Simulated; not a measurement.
# Mg3Tm3Ga3, r2SCAN: a self-consistent calculation at fixed positions

Program: an electronic-structure code (development build), plane waves with its own PAW datasets. The cell is a crystal's, with a point defect. It was generated, and needn't be a real material.

## Input

Lengths are in Å, energies in eV and positions fractional. Keys for the starting density, mixing and convergence are left out.

```yaml
crystal:
  lattice:
    - [3.620144, 6.341652, -0.001265]
    - [-3.562786, 6.308536, -0.090602]
    - [0.054448, -0.032326, 4.48072]
  atoms:
    - { symbol: Mg, position: [0.213006, 0.753411, 0.49019] }
    - { symbol: Tm, position: [0.76057, 0.981764, 0.553609] }
    - { symbol: Mg, position: [0.000536, 0.282207, 0.468313] }
    - { symbol: Tm, position: [0.564559, 0.448725, 0.040374] }
    - { symbol: Tm, position: [0.421164, 0.026341, 0.00728] }
    - { symbol: Mg, position: [0.046885, 0.507402, 0.948855] }
    - { symbol: Ga, position: [0.6591, 0.657292, 0.483882] }
    - { symbol: Ga, position: [0.364054, 0.312332, 0.501311] }
    - { symbol: Ga, position: [0.984217, 0.002389, 0.021487] }
kpoints:
  mp_grid: { grid: [3, 3, 4], shift: [0.0, 0.0, 0.0] }
magnetization:
  spin_polarized: false
scf:
  occupations: { method: gaussian, width: 0.0225 }
  lower_state_search: standard
hamiltonian:
  pseudopotentials: { kind: paw }
  xc: r2scan
basis:
  ecutwfc: 500
```

## Result

- Free energy: -55917.4050 eV per cell, -6213.0450 eV per atom (its zero depends on the PAW datasets)
- Energy extrapolated to zero smearing: -55917.3979 eV per cell
- Valence electrons: 138
- k-points at the start of the run: 19
- Spin: not polarised

Electrons near each atom are the smooth valence density's integral over a sphere (radii in Å: Mg 1.40, Tm 1.40, Ga 1.40). The spheres may overlap, only waves up to 11 Å⁻¹ are summed, and the values aren't ionic charges.

| Atom | Electrons |
|---|---|
| Mg 1 | 8.97 |
| Tm 2 | 21.06 |
| Mg 3 | 9.00 |
| Tm 4 | 20.89 |
| Tm 5 | 20.89 |
| Mg 6 | 8.85 |
| Ga 7 | 12.12 |
| Ga 8 | 12.24 |
| Ga 9 | 12.11 |

Long-wave Fourier components of the smooth valence density, as the integral over the cell of the density times exp(-iG·r), in electrons:

| h k l | d, Å | Re | Im |
|---|---|---|---|
| 1 1 0 | 6.324 | 0.25 | 9.12 |
| 1 0 0 | 6.270 | -18.5 | 9.78 |
| 0 1 0 | 6.220 | 11.5 | -8.26 |
| 0 0 1 | 4.479 | -0.22 | -1.40 |
| 0 1 -1 | 3.685 | 0.68 | -15.5 |
| 1 1 -1 | 3.681 | 16.4 | -6.93 |
| 1 0 1 | 3.670 | -15.3 | -7.50 |
| 2 1 0 | 3.651 | 4.29 | 12.2 |
| 1 1 1 | 3.630 | -2.70 | -21.5 |
| 1 2 0 | 3.621 | -8.14 | 21.0 |
| 1 0 -1 | 3.620 | -9.06 | -17.4 |
| 1 -1 0 | 3.591 | 15.6 | 0.12 |
| 0 1 1 | 3.587 | -4.10 | -3.06 |
| 2 2 0 | 3.162 | 15.6 | 8.08 |

This state isn't known to be the ground state. Spin polarisation was switched off, and a magnetic state may lie much lower.
